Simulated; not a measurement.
# Ag2As2Se4, a composed functional: a self-consistent calculation at fixed positions

Program: an electronic-structure code (development build), plane waves with its own PAW datasets. The cell is a known structure type with other elements put in, at an estimated volume. It was generated, and needn't be a real material.

## Input

Lengths are in Å, energies in eV and positions fractional. Keys for the starting density, mixing and convergence are left out.

```yaml
crystal:
  lattice:
    - [0.0, 6.056457, 0.0]
    - [6.056457, 0.0, 0.0]
    - [3.028228, 3.028228, -5.499943]
  atoms:
    - { symbol: Ag, position: [0.0, 0.0, 0.0] }
    - { symbol: Ag, position: [0.75, 0.25, 0.5] }
    - { symbol: As, position: [0.5, 0.5, 0.0] }
    - { symbol: As, position: [0.25, 0.75, 0.5] }
    - { symbol: Se, position: [0.375, 0.4133, 0.75] }
    - { symbol: Se, position: [0.5867, 0.125, 0.25] }
    - { symbol: Se, position: [0.875, 0.8367, 0.75] }
    - { symbol: Se, position: [0.1633, 0.625, 0.25] }
kpoints:
  mp_grid: { grid: [2, 2, 2], shift: [0, 0, 0] }
magnetization:
  spin_polarized: false
scf:
  occupations: { method: fermi_dirac }
hamiltonian:
  pseudopotentials: { kind: paw }
  xc: { exchange: pbe, correlation: pbe, exx: { coeff: 0.312 } }
basis:
  ecutwfc: 420
```

## Result

The hybrid ran on the mesh above. Its free energy and density were then corrected to a 4×4×4 mesh, by adding the change that a PBE run showed between the two meshes.

- Free energy: -46784.3360 eV per cell, -5848.0420 eV per atom (its zero depends on the PAW datasets)
- Valence electrons: 132
- k-points at the start of the run: 4
- Spin: not polarised

Electrons near each atom are the smooth valence density's integral over a sphere (radii in Å: Ag 1.40, As 1.40, Se 1.40). The spheres may overlap, only waves up to 11 Å⁻¹ are summed, and the values aren't ionic charges.

| Atom | Electrons |
|---|---|
| Ag 1 | 18.01 |
| Ag 2 | 18.01 |
| As 3 | 14.08 |
| As 4 | 14.08 |
| Se 5 | 15.17 |
| Se 6 | 15.17 |
| Se 7 | 15.17 |
| Se 8 | 15.17 |

Long-wave Fourier components of the smooth valence density, as the integral over the cell of the density times exp(-iG·r), in electrons:

| h k l | d, Å | Re | Im |
|---|---|---|---|
| 0 1 0 | 5.305 | -1.00 | 1.00 |
| 0 1 1 | 5.305 | -1.00 | -1.00 |
| 1 0 0 | 5.305 | -1.00 | -1.00 |
| 1 0 1 | 5.305 | -1.00 | 1.00 |
| 1 -1 1 | 3.379 | 48.6 | 45.5 |
| 1 -1 -1 | 3.379 | 48.6 | -45.5 |
| 1 1 0 | 3.379 | 48.6 | 45.5 |
| 1 1 2 | 3.379 | 48.6 | -45.5 |
| 0 1 2 | 3.137 | 6.69 | -6.69 |
| 0 1 -1 | 3.137 | 6.69 | 6.69 |
| 1 0 2 | 3.137 | 6.69 | 6.69 |
| 1 0 -1 | 3.137 | 6.69 | -6.69 |
| 0 2 1 | 3.028 | 4.29 | 0.00 |
| 2 0 1 | 3.028 | 4.29 | 0.00 |

This state isn't known to be the ground state.
